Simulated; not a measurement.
# Se2Pd2O6, PBE: a self-consistent calculation at fixed positions

Program: an electronic-structure code (development build), plane waves with its own PAW datasets. The cell is strained, with displaced atoms. It was generated, and needn't be a real material.

## Input

Lengths are in Å, energies in eV and positions fractional. Keys for the starting density, mixing and convergence are left out.

```yaml
crystal:
  lattice:
    - [4.005623, 0.002363, 0.000671]
    - [0.003899, 6.612536, -0.046177]
    - [-0.701421, -0.044072, 6.15907]
  atoms:
    - { symbol: Se, position: [0.539152, 0.241897, 0.335247] }
    - { symbol: Se, position: [0.440935, 0.751695, 0.678375] }
    - { symbol: Pd, position: [7.4e-05, 0.999736, 0.007667] }
    - { symbol: Pd, position: [0.996757, 0.49244, 0.013134] }
    - { symbol: O, position: [0.307285, 0.04977, 0.276797] }
    - { symbol: O, position: [0.668705, 0.538618, 0.724767] }
    - { symbol: O, position: [0.681743, 0.975713, 0.694157] }
    - { symbol: O, position: [0.290886, 0.467196, 0.280942] }
    - { symbol: O, position: [0.70142, 0.240556, 0.058606] }
    - { symbol: O, position: [0.305552, 0.745658, 0.94314] }
kpoints:
  mp_grid: { grid: [5, 3, 3], shift: [0.0, 0.0, 0.0] }
magnetization:
  spin_polarized: false
scf:
  occupations: { method: gaussian, width: 0.1908 }
  lower_state_search: "off"
hamiltonian:
  pseudopotentials: { kind: paw }
  xc: pbe
basis:
  ecutwfc: 420
```

## Result

- Free energy: -28278.9043 eV per cell, -2827.8904 eV per atom (its zero depends on the PAW datasets)
- Energy extrapolated to zero smearing: -28278.9043 eV per cell
- Valence electrons: 104
- k-points at the start of the run: 23
- Spin: not polarised

Electrons near each atom are the smooth valence density's integral over a sphere (radii in Å: Se 1.40, Pd 1.40, O 0.95). The spheres may overlap, only waves up to 11 Å⁻¹ are summed, and the values aren't ionic charges.

| Atom | Electrons |
|---|---|
| Se 1 | 16.41 |
| Se 2 | 16.35 |
| Pd 3 | 17.33 |
| Pd 4 | 17.36 |
| O 5 | 5.89 |
| O 6 | 5.72 |
| O 7 | 5.62 |
| O 8 | 5.67 |
| O 9 | 5.61 |
| O 10 | 5.66 |

Long-wave Fourier components of the smooth valence density, as its integral over the cell times exp(-iG·r), in electrons:

| h k l | d, Å | Re | Im |
|---|---|---|---|
| 0 1 0 | 6.612 | 0.99 | -1.37 |
| 0 0 1 | 6.159 | 24.1 | -1.75 |
| 0 1 -1 | 4.539 | 30.1 | 0.43 |
| 0 1 1 | 4.475 | -31.9 | 0.17 |
| 1 0 0 | 3.980 | -6.82 | -1.74 |
| 1 0 -1 | 3.529 | 42.6 | 3.31 |
| 1 -1 0 | 3.410 | -12.7 | 1.17 |
| 1 1 0 | 3.409 | 11.1 | 0.28 |
| 0 2 0 | 3.306 | 9.78 | -2.13 |
| 1 0 1 | 3.183 | 25.3 | -2.78 |
| 1 1 -1 | 3.124 | -14.8 | -6.01 |
| 1 -1 -1 | 3.104 | 15.4 | 1.04 |
| 0 0 2 | 3.079 | 2.29 | -3.27 |
| 0 2 -1 | 2.930 | 22.2 | 2.42 |

This state isn't known to be the ground state.
